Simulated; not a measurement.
# NH3, r2SCAN: a self-consistent calculation at fixed positions

Program: an electronic-structure code (development build), plane waves with its own PAW datasets. The system is an isolated atom, molecule or cluster in a periodic box.

## Input

Lengths are in Å, energies in eV and positions fractional. Keys for the starting density, mixing and convergence are left out.

```yaml
crystal:
  lattice:
    - [12.662298, 0.0, 0.0]
    - [0.0, 13.167413, 0.0]
    - [0.0, 0.0, 12.84423]
  atoms:
    - { symbol: "N", position: [0.520175324, 0.488047811, 0.470065756] }
    - { symbol: H, position: [0.459928309, 0.44228498, 0.453413648] }
    - { symbol: H, position: [0.540071691, 0.46525368, 0.546586352] }
    - { symbol: H, position: [0.489066009, 0.55771502, 0.475705772] }
kpoints:
  mp_grid: { grid: [1, 1, 1], shift: [0.0, 0.0, 0.0] }
magnetization:
  spin_polarized: false
scf:
  occupations: { method: fixed }
  lower_state_search: "off"
hamiltonian:
  pseudopotentials: { kind: paw }
  xc: r2scan
basis:
  ecutwfc: 500
```

## Result

- Free energy: -433.5945 eV per cell, -108.3986 eV per atom (its zero depends on the PAW datasets)
- Valence electrons: 8
- k-points at the start of the run: 1
- Spin: not polarised

Electrons near each atom are the smooth valence density's integral over a sphere (radii in Å: N 1.02, H 0.66). The spheres may overlap, only waves up to 11 Å⁻¹ are summed, and the values aren't ionic charges.

| Atom | Electrons |
|---|---|
| N 1 | 5.45 |
| H 2 | 1.01 |
| H 3 | 0.89 |
| H 4 | 1.00 |

Long-wave Fourier components of the smooth valence density, as its integral over the cell times exp(-iG·r), in electrons:

| h k l | d, Å | Re | Im |
|---|---|---|---|
| 0 1 0 | 13.167 | -7.69 | -0.58 |
| 0 0 1 | 12.844 | -7.62 | -1.16 |
| 1 0 0 | 12.662 | -7.69 | 0.67 |
| 0 1 1 | 9.194 | 7.26 | 1.66 |
| 0 1 -1 | 9.194 | 7.40 | -0.56 |
| 1 1 0 | 9.127 | 7.43 | -0.10 |
| 1 -1 0 | 9.127 | 7.34 | -1.21 |
| 1 0 1 | 9.017 | 7.38 | 0.48 |
| 1 0 -1 | 9.017 | 7.27 | -1.74 |
| 1 1 1 | 7.440 | -7.07 | -0.95 |
| 1 1 -1 | 7.440 | -7.11 | 1.16 |
| 1 -1 1 | 7.440 | -7.12 | 0.06 |
| 1 -1 -1 | 7.440 | -6.88 | 2.22 |
| 0 2 0 | 6.584 | 6.83 | 1.08 |

This state isn't known to be the ground state.
